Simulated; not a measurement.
# Al4Lu2Ge4, r2SCAN: a self-consistent calculation at fixed positions

Program: an electronic-structure code (development build), plane waves with its own PAW datasets. The cell is a slab in vacuum. It was generated, and needn't be a real material.

## Input

Lengths are in Å, energies in eV and positions fractional. Keys for the starting density, mixing and convergence are left out.

```yaml
crystal:
  lattice:
    - [4.318379, 0.0, 0.0]
    - [0.374646, -6.8413, 0.0]
    - [0.0, 0.0, 23.09496983]
  atoms:
    - { symbol: Al, position: [0.416701, 0.649126, 0.42346311] }
    - { symbol: Al, position: [0.898529, 0.653158, 0.58014867] }
    - { symbol: Al, position: [0.922547, 0.36925, 0.47226873] }
    - { symbol: Al, position: [0.36586, 0.372312, 0.63177721] }
    - { symbol: Lu, position: [0.925226, 0.001924, 0.36804551] }
    - { symbol: Lu, position: [0.401335, 0.011914, 0.52187762] }
    - { symbol: Ge, position: [0.430922, 0.253034, 0.42399665] }
    - { symbol: Ge, position: [0.871462, 0.266735, 0.57657422] }
    - { symbol: Ge, position: [0.881874, 0.760195, 0.47112361] }
    - { symbol: Ge, position: [0.355204, 0.780694, 0.63195449] }
kpoints:
  mp_grid: { grid: [4, 3, 1], shift: [0.5, 0.0, 0.0] }
magnetization:
  spin_polarized: false
scf:
  occupations: { method: fermi_dirac }
  lower_state_search: "off"
hamiltonian:
  pseudopotentials: { kind: paw }
  xc: r2scan
efield:
  axis: 3
  dipole_correction: true
  amplitude: -0.037
basis:
  ecutwfc: 500
```

## Result

- Free energy: -48859.3481 eV per cell, -4885.9348 eV per atom (its zero depends on the PAW datasets)
- Energy extrapolated to zero smearing: -48859.2843 eV per cell
- Valence electrons: 118
- k-points at the start of the run: 6
- Spin: not polarised

Electrons near each atom are the smooth valence density's integral over a sphere (radii in Å: Al 1.40, Lu 1.40, Ge 1.40). The spheres may overlap, only waves up to 11 Å⁻¹ are summed, and the values aren't ionic charges.

| Atom | Electrons |
|---|---|
| Al 1 | 1.93 |
| Al 2 | 2.02 |
| Al 3 | 2.07 |
| Al 4 | 1.78 |
| Lu 5 | 22.62 |
| Lu 6 | 22.77 |
| Ge 7 | 13.11 |
| Ge 8 | 13.09 |
| Ge 9 | 13.22 |
| Ge 10 | 12.81 |

Long-wave Fourier components of the smooth valence density, as its integral over the cell times exp(-iG·r), in electrons:

| h k l | d, Å | Re | Im |
|---|---|---|---|
| 0 0 1 | 23.095 | -99.0 | -5.34 |
| 0 0 2 | 11.547 | 53.6 | 6.93 |
| 0 0 3 | 7.698 | -7.79 | -3.44 |
| 0 1 0 | 6.841 | 41.6 | -1.57 |
| 0 1 1 | 6.560 | -40.2 | -10.2 |
| 0 1 -1 | 6.560 | -27.9 | 16.0 |
| 0 1 2 | 5.886 | 23.5 | 10.6 |
| 0 1 -2 | 5.886 | 9.88 | -20.5 |
| 0 0 4 | 5.774 | -16.3 | -3.18 |
| 0 1 3 | 5.114 | -1.54 | -1.17 |
| 0 1 -3 | 5.114 | -0.62 | 8.34 |
| 0 0 5 | 4.619 | 13.8 | 8.96 |
| 0 1 4 | 4.412 | -12.7 | -9.30 |
| 0 1 -4 | 4.412 | 6.51 | 16.4 |

This state isn't known to be the ground state.
